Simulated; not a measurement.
# SnLiPd2, r2SCAN: a self-consistent calculation at fixed positions

Program: an electronic-structure code (development build), plane waves with its own PAW datasets. The cell is strained, with displaced atoms. It was generated, and needn't be a real material.

## Input

Lengths are in Å, energies in eV and positions fractional. Keys for the starting density, mixing and convergence are left out.

```yaml
crystal:
  lattice:
    - [0.002007, 3.225727, 3.230615]
    - [3.229655, 0.002335, 3.230287]
    - [3.227485, 3.223229, 0.004505]
  atoms:
    - { symbol: Sn, position: [0.009941, 0.005776, 0.974292] }
    - { symbol: Li, position: [0.525519, 0.494412, 0.474208] }
    - { symbol: Pd, position: [0.21537, 0.239595, 0.260119] }
    - { symbol: Pd, position: [0.776287, 0.687092, 0.752012] }
kpoints:
  mp_grid: { grid: [5, 5, 5], shift: [0.0, 0.0, 0.0] }
magnetization:
  spin_polarized: false
scf:
  occupations: { method: tetrahedron }
  lower_state_search: "off"
hamiltonian:
  pseudopotentials: { kind: paw }
  xc: r2scan
basis:
  ecutwfc: 500
```

## Result

- Free energy: -20217.4954 eV per cell, -5054.3738 eV per atom (its zero depends on the PAW datasets)
- Valence electrons: 53
- k-points at the start of the run: 63
- Spin: not polarised

Electrons near each atom are the smooth valence density's integral over a sphere (radii in Å: Sn 1.40, Li 1.40, Pd 1.40). The spheres may overlap, only waves up to 11 Å⁻¹ are summed, and the values aren't ionic charges.

| Atom | Electrons |
|---|---|
| Sn 1 | 12.34 |
| Li 2 | 2.83 |
| Pd 3 | 17.30 |
| Pd 4 | 17.32 |

Long-wave Fourier components of the smooth valence density, as the integral over the cell of the density times exp(-iG·r), in electrons:

| h k l | d, Å | Re | Im |
|---|---|---|---|
| 1 1 1 | 3.729 | 7.44 | 0.53 |
| 1 0 0 | 3.726 | 12.6 | -0.12 |
| 0 1 0 | 3.725 | 3.12 | -1.43 |
| 0 0 1 | 3.722 | 6.68 | 1.22 |
| 1 1 0 | 3.228 | -13.3 | -7.43 |
| 0 1 1 | 3.228 | -13.3 | -3.18 |
| 1 0 1 | 3.223 | -13.8 | 1.16 |
| 1 2 1 | 2.284 | 23.5 | 7.89 |
| 2 1 1 | 2.283 | 24.6 | 4.02 |
| 1 0 -1 | 2.281 | 24.8 | -0.75 |
| 1 -1 0 | 2.281 | 23.9 | -3.85 |
| 1 1 2 | 2.281 | 25.0 | 4.85 |
| 0 1 -1 | 2.279 | 24.5 | 3.26 |
| 2 2 1 | 1.948 | 3.91 | 0.11 |

This state isn't known to be the ground state.
